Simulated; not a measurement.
# In2Fe2O6, r2SCAN: a self-consistent calculation at fixed positions

Program: an electronic-structure code (development build), plane waves with its own PAW datasets. The cell is strained, with displaced atoms. It was generated, and needn't be a real material.

## Input

Lengths are in Å, energies in eV and positions fractional. Keys for the starting density, mixing and convergence are left out.

```yaml
crystal:
  lattice:
    - [3.310657, -0.033842, -0.032868]
    - [-1.684637, 3.136029, 0.067692]
    - [-0.120278, 0.216596, 12.462588]
  atoms:
    - { symbol: In, position: [0.954045, 0.943787, 0.013378] }
    - { symbol: In, position: [0.024137, 0.050068, 0.492641] }
    - { symbol: Fe, position: [0.62558, 0.287199, 0.259345] }
    - { symbol: Fe, position: [0.340573, 0.623715, 0.74359] }
    - { symbol: O, position: [0.709319, 0.354663, 0.085775] }
    - { symbol: O, position: [0.372536, 0.71823, 0.570376] }
    - { symbol: O, position: [0.738083, 0.330398, 0.40564] }
    - { symbol: O, position: [0.24883, 0.680343, 0.920908] }
    - { symbol: O, position: [0.033486, 0.060693, 0.232048] }
    - { symbol: O, position: [0.054404, 0.063899, 0.750062] }
kpoints:
  mp_grid: { grid: [6, 6, 2], shift: [0.5, 0.5, 0.0] }
magnetization:
  spin_polarized: true
  magnetic_field: -138.46
scf:
  occupations: { method: fermi_dirac }
hamiltonian:
  pseudopotentials: { kind: paw }
  xc: r2scan
basis:
  ecutwfc: 500
```

## Result

- Free energy: -23605.4518 eV per cell, -2360.5452 eV per atom (its zero depends on the PAW datasets)
- Energy extrapolated to zero smearing: -23605.4256 eV per cell
- Valence electrons: 94
- k-points at the start of the run: 36
- Spin: collinear
- Total spin moment of the cell: about -9.8 μB

Electrons near each atom are the smooth valence density's integral over a sphere (radii in Å: In 1.40, Fe 1.40, O 0.95). The spheres may overlap, only waves up to 11 Å⁻¹ are summed, and the values aren't ionic charges. The spin moments are the program's own, from other spheres that don't overlap.

| Atom | Electrons | Spin moment, μB |
|---|---|---|
| In 1 | 11.54 | 0.00 |
| In 2 | 11.57 | -0.01 |
| Fe 3 | 16.15 | -3.55 |
| Fe 4 | 15.55 | -3.56 |
| O 5 | 5.70 | -0.12 |
| O 6 | 5.68 | -0.10 |
| O 7 | 5.78 | -0.14 |
| O 8 | 5.63 | -0.17 |
| O 9 | 5.76 | -0.40 |
| O 10 | 5.72 | -0.39 |

Long-wave Fourier components of the smooth valence density, as its integral over the cell times exp(-iG·r), in electrons:

| h k l | d, Å | Re | Im |
|---|---|---|---|
| 0 0 1 | 12.456 | -0.80 | -2.54 |
| 0 0 2 | 6.228 | -6.33 | -0.93 |
| 0 0 3 | 4.152 | 1.83 | -4.01 |
| 0 1 0 | 3.117 | 4.51 | -5.47 |
| 0 0 4 | 3.114 | 37.2 | -0.89 |
| 0 1 1 | 3.048 | -27.3 | -0.08 |
| 0 1 -1 | 3.000 | 25.8 | 9.73 |
| 1 -1 0 | 2.947 | 2.33 | 2.74 |
| 1 0 0 | 2.901 | 4.61 | -1.85 |
| 1 -1 -1 | 2.889 | 25.6 | -7.22 |
| 1 -1 1 | 2.847 | -24.5 | -0.99 |
| 0 1 2 | 2.826 | 14.5 | 6.74 |
| 1 0 -1 | 2.826 | -22.4 | 1.76 |
| 1 0 1 | 2.824 | 28.5 | 2.12 |

This state isn't known to be the ground state.
